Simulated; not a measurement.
# P2Ir2Ag6, r2SCAN: a self-consistent calculation at fixed positions

Program: an electronic-structure code (development build), plane waves with its own PAW datasets. The cell is a known structure type with other elements put in, then strained and with its atoms displaced. It was generated, and needn't be a real material.

## Input

Lengths are in Å, energies in eV and positions fractional. Keys for the starting density, mixing and convergence are left out.

```yaml
crystal:
  lattice:
    - [5.806262, -0.041105, 0.047409]
    - [-2.938729, 5.161699, -0.048986]
    - [-2.865053, 1.703515, 6.319687]
  atoms:
    - { symbol: P, position: [0.556177, 0.434473, 0.648483] }
    - { symbol: Ir, position: [0.83734, 0.172629, 0.524258] }
    - { symbol: Ir, position: [0.184259, 0.83761, 0.508339] }
    - { symbol: Ag, position: [0.543509, 0.067995, 0.732116] }
    - { symbol: Ag, position: [0.940125, 0.750535, 0.733557] }
    - { symbol: Ag, position: [0.206794, 0.417162, 0.741428] }
    - { symbol: P, position: [0.451205, 0.564533, 0.327065] }
    - { symbol: Ag, position: [0.415891, 0.902321, 0.246004] }
    - { symbol: Ag, position: [0.076538, 0.276177, 0.199952] }
    - { symbol: Ag, position: [0.762161, 0.598692, 0.239454] }
kpoints:
  mp_grid: { grid: [4, 4, 3], shift: [0.0, 0.5, 0.0] }
magnetization:
  spin_polarized: false
scf:
  occupations: { method: fermi_dirac, width: 0.0167 }
  lower_state_search: "off"
hamiltonian:
  pseudopotentials: { kind: paw }
  xc: r2scan
basis:
  ecutwfc: 500
```

## Result

- Free energy: -71023.3438 eV per cell, -7102.3344 eV per atom (its zero depends on the PAW datasets)
- Energy extrapolated to zero smearing: -71023.3414 eV per cell
- Valence electrons: 158
- k-points at the start of the run: 24
- Spin: not polarised

Electrons near each atom are the smooth valence density's integral over a sphere (radii in Å: P 1.39, Ir 1.40, Ag 1.40). The spheres may overlap, only waves up to 11 Å⁻¹ are summed, and the values aren't ionic charges.

| Atom | Electrons |
|---|---|
| P 1 | 5.95 |
| Ir 2 | 16.21 |
| Ir 3 | 16.47 |
| Ag 4 | 18.91 |
| Ag 5 | 18.59 |
| Ag 6 | 18.56 |
| P 7 | 6.61 |
| Ag 8 | 18.54 |
| Ag 9 | 18.23 |
| Ag 10 | 18.43 |

Long-wave Fourier components of the smooth valence density, as its integral over the cell times exp(-iG·r), in electrons:

| h k l | d, Å | Re | Im |
|---|---|---|---|
| 0 0 1 | 6.351 | -31.9 | 3.41 |
| 0 1 0 | 4.975 | 5.60 | 3.71 |
| 1 -1 -1 | 4.891 | 8.31 | 9.51 |
| 1 0 0 | 4.870 | 11.8 | -5.48 |
| 1 -1 0 | 4.521 | -18.1 | 1.51 |
| 0 1 1 | 4.506 | -6.90 | 0.61 |
| 1 0 -1 | 4.428 | -8.17 | -5.35 |
| 0 1 -1 | 3.511 | -15.5 | -7.55 |
| 1 0 1 | 3.473 | -1.58 | 3.05 |
| 1 -1 -2 | 3.445 | -9.24 | -0.27 |
| 0 0 2 | 3.175 | -56.5 | -21.6 |
| 1 -1 1 | 3.077 | 16.2 | 0.11 |
| 0 1 2 | 3.047 | 4.29 | -6.69 |
| 1 0 -2 | 3.023 | 7.48 | 10.0 |

This state isn't known to be the ground state.
